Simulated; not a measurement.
# Na2H2F4, a composed functional: a self-consistent calculation at fixed positions

Program: an electronic-structure code (development build), plane waves with its own PAW datasets. The cell is strained, with displaced atoms. It was generated, and needn't be a real material.

## Input

Lengths are in Å, energies in eV and positions fractional. Keys for the starting density, mixing and convergence are left out.

```yaml
crystal:
  lattice:
    - [1.208777, -3.310542, 0.010636]
    - [1.17642, 0.446646, -5.826016]
    - [3.805913, 3.257882, -0.015818]
  atoms:
    - { symbol: Na, position: [0.005267, 0.005059, 0.012788] }
    - { symbol: Na, position: [0.495435, 0.5061, 0.003624] }
    - { symbol: H, position: [0.260059, 0.259384, 0.499628] }
    - { symbol: H, position: [0.761471, 0.740742, 0.506583] }
    - { symbol: F, position: [0.111013, 0.301171, 0.225345] }
    - { symbol: F, position: [0.623461, 0.785556, 0.235982] }
    - { symbol: F, position: [0.383435, 0.208564, 0.758451] }
    - { symbol: F, position: [0.878678, 0.70934, 0.768686] }
kpoints:
  mp_grid: { grid: [6, 3, 4], shift: [0.0, 0.0, 0.0] }
magnetization:
  spin_polarized: false
scf:
  occupations: { method: fermi_dirac }
  lower_state_search: "off"
hamiltonian:
  pseudopotentials: { kind: paw }
  xc: { exchange: r2scan, correlation: pbesol }
total_charge: 2
basis:
  ecutwfc: 500
```

## Result

- Free energy: -6258.2172 eV per cell, -782.2772 eV per atom (its zero depends on the PAW datasets)
- Energy extrapolated to zero smearing: -6257.9915 eV per cell
- Valence electrons: 46
- k-points at the start of the run: 38
- Spin: not polarised

Electrons near each atom are the smooth valence density's integral over a sphere (radii in Å: Na 1.40, H 0.66, F 0.96). The spheres may overlap, only waves up to 11 Å⁻¹ are summed, and the values aren't ionic charges.

| Atom | Electrons |
|---|---|
| Na 1 | 8.31 |
| Na 2 | 8.36 |
| H 3 | 0.66 |
| H 4 | 0.66 |
| F 5 | 6.51 |
| F 6 | 6.52 |
| F 7 | 6.53 |
| F 8 | 6.53 |

Long-wave Fourier components of the smooth valence density, as its integral over the cell times exp(-iG·r), in electrons:

| h k l | d, Å | Re | Im |
|---|---|---|---|
| 0 1 0 | 5.823 | -0.66 | 0.23 |
| 0 0 1 | 4.585 | 16.6 | -0.71 |
| 0 1 1 | 4.046 | -0.04 | 0.23 |
| 1 0 0 | 3.293 | 0.18 | 0.02 |
| 1 0 -1 | 3.287 | 0.33 | 0.41 |
| 0 1 -1 | 3.278 | -0.40 | -0.10 |
| 1 -1 -1 | 2.968 | -5.38 | 1.27 |
| 1 1 0 | 2.958 | -5.54 | -0.41 |
| 0 2 0 | 2.912 | -5.79 | -0.69 |
| 1 -1 0 | 2.783 | 23.2 | 0.47 |
| 1 1 -1 | 2.767 | 22.8 | -0.04 |
| 0 2 1 | 2.736 | 21.9 | -1.56 |
| 1 0 1 | 2.312 | 0.61 | -0.99 |
| 0 1 2 | 2.307 | -0.85 | -0.69 |

This state isn't known to be the ground state.
